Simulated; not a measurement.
# TiCl4Hg2, PBE with spin-orbit coupling: a self-consistent calculation at fixed positions

Program: an electronic-structure code (development build), plane waves with its own PAW datasets. The cell is a known structure type with other elements put in, at an estimated volume. It was generated, and needn't be a real material.

## Input

Lengths are in Å, energies in eV and positions fractional. Keys for the starting density, mixing and convergence are left out.

```yaml
crystal:
  lattice:
    - [7.07635563, 0.0, 0.0]
    - [0.0, 7.07635563, 0.0]
    - [0.0, 0.0, 4.23020489]
  atoms:
    - { symbol: Ti, position: [0.0, 0.0, 0.0], spin: 1, spin_axis: [1.0, 0.0, 0.0] }
    - { symbol: Cl, position: [0.2278, 0.2278, 0.0] }
    - { symbol: Cl, position: [0.7722, 0.2278, 0.0] }
    - { symbol: Cl, position: [0.7722, 0.7722, 0.0] }
    - { symbol: Cl, position: [0.2278, 0.7722, 0.0] }
    - { symbol: Hg, position: [0.0, 0.5, 0.5] }
    - { symbol: Hg, position: [0.5, 0.0, 0.5] }
kpoints:
  mp_grid: { grid: [3, 3, 4], shift: [0.0, 0.0, 0.5] }
magnetization:
  noncollinear: true
  spin_orbit: true
scf:
  occupations: { method: methfessel_paxton, width: 0.1107 }
hamiltonian:
  pseudopotentials: { kind: paw_fr }
  xc: pbe
basis:
  ecutwfc: 420
```

## Result

- Free energy: -34530.7601 eV per cell, -4932.9657 eV per atom (its zero depends on the PAW datasets)
- Energy extrapolated to zero smearing: -34530.7600 eV per cell
- Valence electrons: 80
- k-points at the start of the run: 8
- Spin: spinor wavefunctions
- Total spin moment of the cell: about (0.8, 0.0, 0.0) μB

Electrons near each atom are the smooth valence density's integral over a sphere (radii in Å: Ti 1.40, Cl 1.28, Hg 1.40). The spheres may overlap, only waves up to 11 Å⁻¹ are summed, and the values aren't ionic charges. The spin moments are the program's own, under a smooth weight round each atom that overlaps its neighbours', so an atom can show some of a neighbour's spin and they needn't add up to the total.

| Atom | Electrons | Spin moment (x, y, z), μB |
|---|---|---|
| Ti 1 | 11.02 | 0.36, 0.00, 0.00 |
| Cl 2 | 6.20 | 0.01, 0.00, 0.00 |
| Cl 3 | 6.20 | 0.01, 0.00, 0.00 |
| Cl 4 | 6.20 | 0.01, 0.00, 0.00 |
| Cl 5 | 6.20 | 0.01, 0.00, 0.00 |
| Hg 6 | 18.44 | 0.04, 0.00, 0.00 |
| Hg 7 | 18.44 | 0.04, 0.00, 0.00 |

Long-wave Fourier components of the smooth valence density, as its integral over the cell times exp(-iG·r), in electrons:

| h k l | d, Å | Re | Im |
|---|---|---|---|
| 0 1 0 | 7.076 | 14.0 | 0.00 |
| 1 0 0 | 7.076 | 14.0 | 0.00 |
| 1 1 0 | 5.004 | -23.4 | 0.00 |
| 1 -1 0 | 5.004 | -23.4 | 0.00 |
| 0 0 1 | 4.230 | -2.27 | 0.00 |
| 0 1 1 | 3.631 | 10.8 | 0.00 |
| 0 1 -1 | 3.631 | 10.8 | 0.00 |
| 1 0 1 | 3.631 | 10.8 | 0.00 |
| 1 0 -1 | 3.631 | 10.8 | 0.00 |
| 0 2 0 | 3.538 | 19.9 | 0.00 |
| 2 0 0 | 3.538 | 19.9 | 0.00 |
| 1 1 1 | 3.231 | 34.6 | 0.00 |
| 1 1 -1 | 3.231 | 34.6 | 0.00 |
| 1 -1 1 | 3.231 | 34.6 | 0.00 |

This state isn't known to be the ground state.
